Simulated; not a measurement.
# Ni2O4H4, PBE: a self-consistent calculation at fixed positions

Program: an electronic-structure code (development build), plane waves with its own PAW datasets. The cell is strained, with displaced atoms. It was generated, and needn't be a real material.

## Input

Lengths are in Å, energies in eV and positions fractional. Keys for the starting density, mixing and convergence are left out.

```yaml
crystal:
  lattice:
    - [4.666414, 2.465999, -0.10232]
    - [-1.657888, 2.64339, 0.04103]
    - [3.056569, -0.079863, 4.195598]
  atoms:
    - { symbol: Ni, position: [0.991772, 0.034957, 0.01334] }
    - { symbol: Ni, position: [0.523642, 0.50231, 0.985539] }
    - { symbol: O, position: [0.054965, 0.635706, 0.233086] }
    - { symbol: O, position: [0.559974, 0.106845, 0.22553] }
    - { symbol: O, position: [0.413839, 0.921222, 0.816014] }
    - { symbol: O, position: [0.947881, 0.403984, 0.783039] }
    - { symbol: H, position: [0.419608, 0.218205, 0.460551] }
    - { symbol: H, position: [0.940093, 0.748568, 0.461118] }
    - { symbol: H, position: [0.06079, 0.273469, 0.555659] }
    - { symbol: H, position: [0.562261, 0.802175, 0.550791] }
kpoints:
  mp_grid: { grid: [4, 6, 4], shift: [0.0, 0.0, 0.5] }
magnetization:
  spin_polarized: false
scf:
  occupations: { method: fermi_dirac }
  lower_state_search: "off"
hamiltonian:
  pseudopotentials: { kind: paw }
  xc: pbe
basis:
  ecutwfc: 420
```

## Result

- Free energy: -14008.6313 eV per cell, -1400.8631 eV per atom (its zero depends on the PAW datasets)
- Energy extrapolated to zero smearing: -14008.5144 eV per cell
- Valence electrons: 64
- k-points at the start of the run: 48
- Spin: not polarised

Electrons near each atom are the smooth valence density's integral over a sphere (radii in Å: Ni 1.38, O 0.95, H 0.66). The spheres may overlap, only waves up to 11 Å⁻¹ are summed, and the values aren't ionic charges.

| Atom | Electrons |
|---|---|
| Ni 1 | 18.19 |
| Ni 2 | 18.12 |
| O 3 | 5.85 |
| O 4 | 5.84 |
| O 5 | 5.74 |
| O 6 | 5.88 |
| H 7 | 0.95 |
| H 8 | 1.06 |
| H 9 | 1.05 |
| H 10 | 0.73 |

Long-wave Fourier components of the smooth valence density, as its integral over the cell times exp(-iG·r), in electrons:

| h k l | d, Å | Re | Im |
|---|---|---|---|
| 1 0 0 | 4.556 | 0.74 | 2.18 |
| 1 0 1 | 4.402 | -0.09 | 0.49 |
| 0 0 1 | 4.264 | 32.5 | -0.28 |
| 0 1 0 | 2.946 | 0.60 | -2.58 |
| 0 1 -1 | 2.899 | -0.37 | 0.40 |
| 1 -1 1 | 2.768 | 17.1 | 1.44 |
| 2 0 1 | 2.630 | 15.6 | -2.26 |
| 1 1 0 | 2.596 | 16.0 | -3.55 |
| 1 0 -1 | 2.542 | -1.25 | 3.67 |
| 1 0 2 | 2.462 | -0.22 | -2.36 |
| 1 -1 0 | 2.368 | 9.64 | -0.42 |
| 2 0 0 | 2.278 | 33.5 | -1.57 |
| 1 -1 2 | 2.278 | 35.0 | 1.36 |
| 1 1 1 | 2.219 | 33.6 | -5.38 |

This state isn't known to be the ground state.
